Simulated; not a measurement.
# RbO2Cu, PBEsol: a self-consistent calculation at fixed positions

Program: an electronic-structure code (development build), plane waves with its own PAW datasets. The cell is a known structure type with other elements put in, at an estimated volume. It was generated, and needn't be a real material.

## Input

Lengths are in Å, energies in eV and positions fractional. Keys for the starting density, mixing and convergence are left out.

```yaml
crystal:
  lattice:
    - [0.882948, -1.566975, -2.978549]
    - [0.0, 1.798612, -2.978549]
    - [5.972956, 1.566975, 2.978549]
  atoms:
    - { symbol: Rb, position: [0.5, 0.5, 0.5] }
    - { symbol: O, position: [0.11, 0.11, 0.33] }
    - { symbol: O, position: [0.89, 0.89, 0.67] }
    - { symbol: Cu, position: [0.0, 0.0, 0.0] }
kpoints:
  mp_grid: { grid: [6, 6, 3], shift: [0.5, 0.5, 0.5] }
magnetization:
  spin_polarized: false
scf:
  occupations: { method: fermi_dirac }
  lower_state_search: "off"
hamiltonian:
  pseudopotentials: { kind: paw }
  xc: pbesol
basis:
  ecutwfc: 420
```

## Result

- Free energy: -10919.8288 eV per cell, -2729.9572 eV per atom (its zero depends on the PAW datasets)
- Energy extrapolated to zero smearing: -10919.7364 eV per cell
- Valence electrons: 40
- k-points at the start of the run: 33
- Spin: not polarised

Electrons near each atom are the smooth valence density's integral over a sphere (radii in Å: Rb 1.40, O 0.95, Cu 1.40). The spheres may overlap, only waves up to 11 Å⁻¹ are summed, and the values aren't ionic charges.

| Atom | Electrons |
|---|---|
| Rb 1 | 7.79 |
| O 2 | 5.43 |
| O 3 | 5.43 |
| Cu 4 | 17.95 |

Long-wave Fourier components of the smooth valence density, as the integral over the cell of the density times exp(-iG·r), in electrons:

| h k l | d, Å | Re | Im |
|---|---|---|---|
| 0 0 1 | 6.555 | 4.75 | 0.00 |
| 0 0 2 | 3.277 | 14.6 | 0.00 |
| 0 1 0 | 2.979 | 17.1 | 0.00 |
| 1 0 0 | 2.979 | 17.1 | 0.00 |
| 1 1 -1 | 2.979 | 17.1 | 0.00 |
| 0 1 -1 | 2.881 | 19.8 | 0.00 |
| 1 1 0 | 2.881 | 19.8 | 0.00 |
| 1 0 -1 | 2.881 | 19.8 | 0.00 |
| 0 1 1 | 2.569 | 9.46 | 0.00 |
| 1 0 1 | 2.569 | 9.46 | 0.00 |
| 1 1 -2 | 2.569 | 9.46 | 0.00 |
| 0 1 -2 | 2.392 | 3.10 | 0.00 |
| 1 0 -2 | 2.392 | 3.10 | 0.00 |
| 1 1 1 | 2.392 | 3.10 | 0.00 |

This state isn't known to be the ground state.
